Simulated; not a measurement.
# Ag2S4Ni2, r2SCAN: a self-consistent calculation at fixed positions

Program: an electronic-structure code (development build), plane waves with its own PAW datasets. The cell is a known structure type with other elements put in, then strained and with its atoms displaced. It was generated, and needn't be a real material.

## Input

Lengths are in Å, energies in eV and positions fractional. Keys for the starting density, mixing and convergence are left out.

```yaml
crystal:
  lattice:
    - [-0.046957, 5.677322, -0.021127]
    - [5.757018, -0.046957, 0.004694]
    - [2.850759, 2.834405, -5.148101]
  atoms:
    - { symbol: Ag, position: [0.994917, 0.988569, 0.006031] }
    - { symbol: Ag, position: [0.740064, 0.259345, 0.500338] }
    - { symbol: S, position: [0.365601, 0.422069, 0.741846] }
    - { symbol: S, position: [0.586993, 0.121348, 0.264762] }
    - { symbol: S, position: [0.852981, 0.801542, 0.771468] }
    - { symbol: S, position: [0.135838, 0.61662, 0.253657] }
    - { symbol: Ni, position: [0.511214, 0.494655, 0.001031], spin: 2.0 }
    - { symbol: Ni, position: [0.223259, 0.749143, 0.503729], spin: -2.0 }
kpoints:
  mp_grid: { grid: [4, 4, 4], shift: [0.5, 0.0, 0.5] }
magnetization:
  spin_polarized: true
scf:
  occupations: { method: gaussian, width: 0.0103 }
hamiltonian:
  pseudopotentials: { kind: paw }
  xc: r2scan
basis:
  ecutwfc: 500
```

## Result

- Free energy: -30522.8070 eV per cell, -3815.3509 eV per atom (its zero depends on the PAW datasets)
- Energy extrapolated to zero smearing: -30522.8070 eV per cell
- Valence electrons: 98
- k-points at the start of the run: 32
- Spin: collinear
- Total spin moment of the cell: about 0.0 μB

Electrons near each atom are the smooth valence density's integral over a sphere (radii in Å: Ag 1.40, S 1.32, Ni 1.38). The spheres may overlap, only waves up to 11 Å⁻¹ are summed, and the values aren't ionic charges. The spin moments are the program's own, from other spheres that don't overlap.

| Atom | Electrons | Spin moment, μB |
|---|---|---|
| Ag 1 | 18.03 | 0.01 |
| Ag 2 | 18.08 | -0.01 |
| S 3 | 5.31 | -0.01 |
| S 4 | 5.35 | 0.00 |
| S 5 | 5.50 | 0.03 |
| S 6 | 5.37 | -0.01 |
| Ni 7 | 17.68 | 1.22 |
| Ni 8 | 17.58 | -1.26 |

Long-wave Fourier components of the smooth valence density, as its integral over the cell times exp(-iG·r), in electrons:

| h k l | d, Å | Re | Im |
|---|---|---|---|
| 0 0 1 | 5.140 | -0.15 | -0.35 |
| 0 1 0 | 5.026 | -3.52 | 2.50 |
| 0 1 1 | 5.019 | -1.13 | -1.27 |
| 1 0 1 | 4.985 | -1.51 | 1.89 |
| 1 0 0 | 4.954 | 0.70 | 1.18 |
| 1 -1 0 | 4.075 | -0.10 | -6.68 |
| 1 1 1 | 4.009 | 0.56 | -2.48 |
| 1 -1 1 | 3.204 | 54.0 | 11.9 |
| 1 -1 -1 | 3.183 | 54.4 | -8.30 |
| 1 1 2 | 3.168 | 54.3 | -9.75 |
| 1 1 0 | 3.155 | 51.8 | 13.8 |
| 0 1 -1 | 2.946 | 1.54 | 1.85 |
| 1 0 2 | 2.943 | -0.17 | 0.55 |
| 0 1 2 | 2.942 | -0.08 | 0.11 |

This state isn't known to be the ground state.
